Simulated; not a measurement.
# Ga4CaBaO8, PBE: a self-consistent calculation at fixed positions

Program: an electronic-structure code (development build), plane waves with its own PAW datasets. The cell is strained, with displaced atoms. It was generated, and needn't be a real material.

## Input

Lengths are in Å, energies in eV and positions fractional. Keys for the starting density, mixing and convergence are left out.

```yaml
crystal:
  lattice:
    - [-0.060942, -0.066728, 5.044949]
    - [3.98252, -4.61924, 2.533274]
    - [4.080496, 4.652433, -2.630733]
  atoms:
    - { symbol: Ga, position: [0.600005, 0.105138, 0.453487] }
    - { symbol: Ga, position: [0.279897, 0.864512, 0.551624] }
    - { symbol: Ga, position: [0.638773, 0.537956, 0.856294] }
    - { symbol: Ga, position: [0.295065, 0.484073, 0.139776] }
    - { symbol: Ca, position: [0.938122, 0.519085, 0.521103] }
    - { symbol: Ba, position: [0.995213, 0.983121, 0.015748] }
    - { symbol: O, position: [0.304473, 0.123765, 0.465869] }
    - { symbol: O, position: [0.947135, 0.895226, 0.556804] }
    - { symbol: O, position: [0.299442, 0.54729, 0.872265] }
    - { symbol: O, position: [0.933927, 0.455878, 0.134596] }
    - { symbol: O, position: [0.456445, 0.648492, 0.325214] }
    - { symbol: O, position: [0.782918, 0.295153, 0.627386] }
    - { symbol: O, position: [0.543242, 0.171454, 0.160167] }
    - { symbol: O, position: [0.557496, 0.828285, 0.805344] }
kpoints:
  mp_grid: { grid: [4, 3, 3], shift: [0.5, 0.0, 0.0] }
magnetization:
  spin_polarized: false
scf:
  occupations: { method: cold, width: 0.0211 }
  lower_state_search: "off"
hamiltonian:
  pseudopotentials: { kind: paw }
  xc: pbe
basis:
  ecutwfc: 420
```

## Result

- Free energy: -27442.8513 eV per cell, -1960.2037 eV per atom (its zero depends on the PAW datasets)
- Energy extrapolated to zero smearing: -27442.8513 eV per cell
- Valence electrons: 120
- k-points at the start of the run: 18
- Spin: not polarised

Electrons near each atom are the smooth valence density's integral over a sphere (radii in Å: Ga 1.40, Ca 1.40, Ba 1.40, O 0.95). The spheres may overlap, only waves up to 11 Å⁻¹ are summed, and the values aren't ionic charges.

| Atom | Electrons |
|---|---|
| Ga 1 | 15.07 |
| Ga 2 | 13.94 |
| Ga 3 | 13.19 |
| Ga 4 | 13.81 |
| Ca 5 | 8.64 |
| Ba 6 | 7.39 |
| O 7 | 6.01 |
| O 8 | 5.95 |
| O 9 | 5.80 |
| O 10 | 5.68 |
| O 11 | 5.91 |
| O 12 | 5.76 |
| O 13 | 5.66 |
| O 14 | 5.80 |

Long-wave Fourier components of the smooth valence density, as the integral over the cell of the density times exp(-iG·r), in electrons:

| h k l | d, Å | Re | Im |
|---|---|---|---|
| 0 0 1 | 6.087 | -13.1 | 1.03 |
| 0 1 0 | 6.041 | -8.80 | 3.45 |
| 0 1 -1 | 4.601 | -12.3 | -0.36 |
| 1 1 -1 | 4.471 | -12.6 | -2.38 |
| 1 0 0 | 4.375 | -15.5 | -2.38 |
| 1 0 -1 | 4.322 | 10.5 | -2.15 |
| 1 1 0 | 4.230 | 9.40 | 0.53 |
| 0 1 1 | 4.030 | -36.4 | 1.85 |
| 1 1 -2 | 3.192 | -11.6 | 5.72 |
| 1 2 -1 | 3.142 | -13.0 | -6.01 |
| 1 -1 0 | 3.110 | -12.6 | -1.55 |
| 1 0 1 | 3.087 | -11.4 | 0.97 |
| 0 0 2 | 3.043 | 18.5 | -5.91 |
| 1 0 -2 | 3.032 | 20.4 | 16.1 |

This state isn't known to be the ground state.
